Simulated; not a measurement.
# BiCl, a composed functional: a self-consistent calculation at fixed positions

Program: an electronic-structure code (development build), plane waves with its own PAW datasets. The cell is a known structure type with other elements put in, at an estimated volume. It was generated, and needn't be a real material.

## Input

Lengths are in Å, energies in eV and positions fractional. Keys for the starting density, mixing and convergence are left out.

```yaml
crystal:
  lattice:
    - [3.850333, 0.0, 0.0]
    - [0.0, 3.850333, 0.0]
    - [0.0, 0.0, 3.850333]
  atoms:
    - { symbol: Bi, position: [0.0, 0.0, 0.0] }
    - { symbol: Cl, position: [0.5, 0.5, 0.5] }
kpoints:
  mp_grid: { grid: [3, 3, 3], shift: [0, 0, 0] }
magnetization:
  spin_polarized: false
scf:
  occupations: { method: fermi_dirac }
hamiltonian:
  pseudopotentials: { kind: paw }
  xc:
    exchange: pbe
    correlation: pbe
    exx: { coeff: 0.484, omega: 0.334 }
basis:
  ecutwfc: 420
```

## Result

The hybrid ran on the mesh above. Its free energy and density were then corrected to a 5×5×5 mesh, by adding the change that a PBE run showed between the two meshes.

- Free energy: -13484.0256 eV per cell, -6742.0128 eV per atom (its zero depends on the PAW datasets)
- Valence electrons: 22
- k-points at the start of the run: 4
- Spin: not polarised

Electrons near each atom are the smooth valence density's integral over a sphere (radii in Å: Bi 1.40, Cl 1.28). The spheres may overlap, only waves up to 11 Å⁻¹ are summed, and the values aren't ionic charges.

| Atom | Electrons |
|---|---|
| Bi 1 | 12.48 |
| Cl 2 | 6.13 |

Long-wave Fourier components of the smooth valence density, as its integral over the cell times exp(-iG·r), in electrons:

| h k l | d, Å | Re | Im |
|---|---|---|---|
| 0 0 1 | 3.850 | 5.08 | 0.00 |
| 0 1 0 | 3.850 | 5.08 | 0.00 |
| 1 0 0 | 3.850 | 5.08 | 0.00 |
| 0 1 1 | 2.723 | 9.99 | 0.00 |
| 0 1 -1 | 2.723 | 9.99 | 0.00 |
| 1 0 1 | 2.723 | 9.99 | 0.00 |
| 1 0 -1 | 2.723 | 9.99 | 0.00 |
| 1 1 0 | 2.723 | 9.99 | 0.00 |
| 1 -1 0 | 2.723 | 9.99 | 0.00 |
| 1 1 1 | 2.223 | 3.44 | 0.00 |
| 1 1 -1 | 2.223 | 3.44 | 0.00 |
| 1 -1 1 | 2.223 | 3.44 | 0.00 |
| 1 -1 -1 | 2.223 | 3.44 | 0.00 |
| 0 0 2 | 1.925 | 5.33 | 0.00 |

This state isn't known to be the ground state.
